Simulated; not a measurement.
# CdN2Br2, PBE with spin-orbit coupling: a self-consistent calculation at fixed positions

Program: an electronic-structure code (development build), plane waves with its own PAW datasets. The cell is strained, with displaced atoms. It was generated, and needn't be a real material.

## Input

Lengths are in Å, energies in eV and positions fractional. Keys for the starting density, mixing and convergence are left out.

```yaml
crystal:
  lattice:
    - [4.232284, 4.186523, -0.054276]
    - [4.267244, -4.221483, -0.030978]
    - [0.041181, 0.011254, -4.083696]
  atoms:
    - { symbol: Cd, position: [0.006043, 0.998751, 0.996889] }
    - { symbol: "N", position: [0.250814, 0.74838, 0.007718] }
    - { symbol: "N", position: [0.759879, 0.246175, 0.998641] }
    - { symbol: Br, position: [0.228857, 0.226118, 0.499477] }
    - { symbol: Br, position: [0.769288, 0.765489, 0.496627] }
kpoints:
  mp_grid: { grid: [3, 3, 5], shift: [0.5, 0.5, 0.5] }
magnetization:
  noncollinear: true
  spin_orbit: true
scf:
  occupations: { method: fermi_dirac, width: 0.0662 }
hamiltonian:
  pseudopotentials: { kind: paw_fr }
  xc: pbe
basis:
  ecutwfc: 420
```

## Result

- Free energy: -14581.0244 eV per cell, -2916.2049 eV per atom (its zero depends on the PAW datasets)
- Energy extrapolated to zero smearing: -14580.9067 eV per cell
- Valence electrons: 44
- k-points at the start of the run: 23
- Spin: spinor wavefunctions, with every site's spin moment under 0.01 μB

Electrons near each atom are the smooth valence density's integral over a sphere (radii in Å: Cd 1.40, N 1.02, Br 1.40). The spheres may overlap, only waves up to 11 Å⁻¹ are summed, and the values aren't ionic charges.

| Atom | Electrons |
|---|---|
| Cd 1 | 18.87 |
| N 2 | 4.20 |
| N 3 | 4.21 |
| Br 4 | 5.88 |
| Br 5 | 5.86 |

Long-wave Fourier components of the smooth valence density, as its integral over the cell times exp(-iG·r), in electrons:

| h k l | d, Å | Re | Im |
|---|---|---|---|
| 0 1 0 | 6.002 | 19.1 | 0.18 |
| 1 0 0 | 5.952 | 19.3 | -0.66 |
| 1 1 0 | 4.249 | 15.4 | -0.89 |
| 1 -1 0 | 4.204 | 16.7 | -0.50 |
| 0 0 1 | 4.083 | 15.0 | 0.04 |
| 1 0 1 | 3.396 | 13.5 | -0.27 |
| 0 1 1 | 3.392 | 13.8 | 0.37 |
| 0 1 -1 | 3.360 | 13.2 | -0.18 |
| 1 0 -1 | 3.339 | 13.7 | -0.81 |
| 0 2 0 | 3.001 | 1.69 | -0.29 |
| 2 0 0 | 2.976 | 1.72 | -0.65 |
| 1 1 1 | 2.974 | 25.1 | -0.14 |
| 1 -1 1 | 2.937 | 1.62 | 0.14 |
| 1 -1 -1 | 2.921 | 1.62 | -0.49 |

A later search on this cell and these settings reached a state 573 meV per atom lower, so the state above isn't the ground state.
